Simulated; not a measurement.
# Ge8N8O4, PBE: a self-consistent calculation at fixed positions

Program: an electronic-structure code (development build), plane waves with its own PAW datasets. The cell is a slab in vacuum. It was generated, and needn't be a real material.

## Input

Lengths are in Å, energies in eV and positions fractional. Keys for the starting density, mixing and convergence are left out.

```yaml
crystal:
  lattice:
    - [5.581021, 0.0, 0.0]
    - [0.222411, 4.865927, 0.0]
    - [0.0, 0.0, 19.910227]
  atoms:
    - { symbol: Ge, position: [0.40716, 0.709915, 0.192153] }
    - { symbol: Ge, position: [0.833434, 0.708819, 0.429771] }
    - { symbol: Ge, position: [0.998632, 0.167694, 0.043154] }
    - { symbol: Ge, position: [0.501452, 0.190284, 0.292367] }
    - { symbol: Ge, position: [0.874397, 0.720104, 0.108336] }
    - { symbol: Ge, position: [0.289759, 0.732187, 0.35459] }
    - { symbol: Ge, position: [0.53608, 0.185408, 0.120329] }
    - { symbol: Ge, position: [0.005797, 0.263727, 0.364367] }
    - { symbol: "N", position: [0.429735, 0.327048, 0.194978] }
    - { symbol: "N", position: [0.88719, 0.411667, 0.437354] }
    - { symbol: "N", position: [0.986658, 0.831226, 0.037827] }
    - { symbol: "N", position: [0.433287, 0.890125, 0.280505] }
    - { symbol: "N", position: [0.839121, 0.365126, 0.095171] }
    - { symbol: "N", position: [0.255847, 0.418104, 0.344874] }
    - { symbol: "N", position: [0.557404, 0.877168, 0.134688] }
    - { symbol: "N", position: [0.007879, 0.874405, 0.387675] }
    - { symbol: O, position: [0.044651, 0.755057, 0.185242] }
    - { symbol: O, position: [0.475189, 0.830818, 0.414552] }
    - { symbol: O, position: [0.313909, 0.267292, 0.049711] }
    - { symbol: O, position: [0.827318, 0.285741, 0.293188] }
kpoints:
  mp_grid: { grid: [3, 4, 1], shift: [0.5, 0.0, 0.0] }
magnetization:
  spin_polarized: false
scf:
  occupations: { method: fermi_dirac }
  lower_state_search: "off"
hamiltonian:
  pseudopotentials: { kind: paw }
  xc: pbe
basis:
  ecutwfc: 420
```

## Result

- Free energy: -39683.3455 eV per cell, -1984.1673 eV per atom (its zero depends on the PAW datasets)
- Energy extrapolated to zero smearing: -39683.3454 eV per cell
- Valence electrons: 176
- k-points at the start of the run: 7
- Spin: not polarised

Electrons near each atom are the smooth valence density's integral over a sphere (radii in Å: Ge 1.40, N 1.02, O 0.95). The spheres may overlap, only waves up to 11 Å⁻¹ are summed, and the values aren't ionic charges.

| Atom | Electrons |
|---|---|
| Ge 1 | 14.15 |
| Ge 2 | 15.45 |
| Ge 3 | 14.72 |
| Ge 4 | 14.40 |
| Ge 5 | 14.85 |
| Ge 6 | 15.65 |
| Ge 7 | 15.08 |
| Ge 8 | 15.11 |
| N 9 | 5.09 |
| N 10 | 5.53 |
| N 11 | 5.30 |
| N 12 | 5.39 |
| N 13 | 5.28 |
| N 14 | 5.54 |
| N 15 | 5.65 |
| N 16 | 5.44 |
| O 17 | 5.65 |
| O 18 | 5.77 |
| O 19 | 5.67 |
| O 20 | 5.73 |

Long-wave Fourier components of the smooth valence density, as the integral over the cell of the density times exp(-iG·r), in electrons:

| h k l | d, Å | Re | Im |
|---|---|---|---|
| 0 0 1 | 19.910 | 8.49 | -118 |
| 0 0 2 | 9.955 | -4.92 | 1.45 |
| 0 0 3 | 6.637 | 16.4 | -57.2 |
| 1 0 0 | 5.575 | 4.40 | 0.61 |
| 1 0 1 | 5.369 | -7.34 | 14.0 |
| 1 0 -1 | 5.369 | 3.75 | -9.10 |
| 0 0 4 | 4.978 | -40.8 | -13.7 |
| 0 1 0 | 4.866 | 4.41 | 2.96 |
| 1 0 2 | 4.864 | 47.1 | 29.0 |
| 1 0 -2 | 4.864 | 25.0 | 3.96 |
| 0 1 1 | 4.727 | 13.3 | -16.2 |
| 0 1 -1 | 4.727 | 7.62 | -12.5 |
| 0 1 2 | 4.372 | -0.49 | -5.51 |
| 0 1 -2 | 4.372 | 3.55 | 6.21 |

This state isn't known to be the ground state.
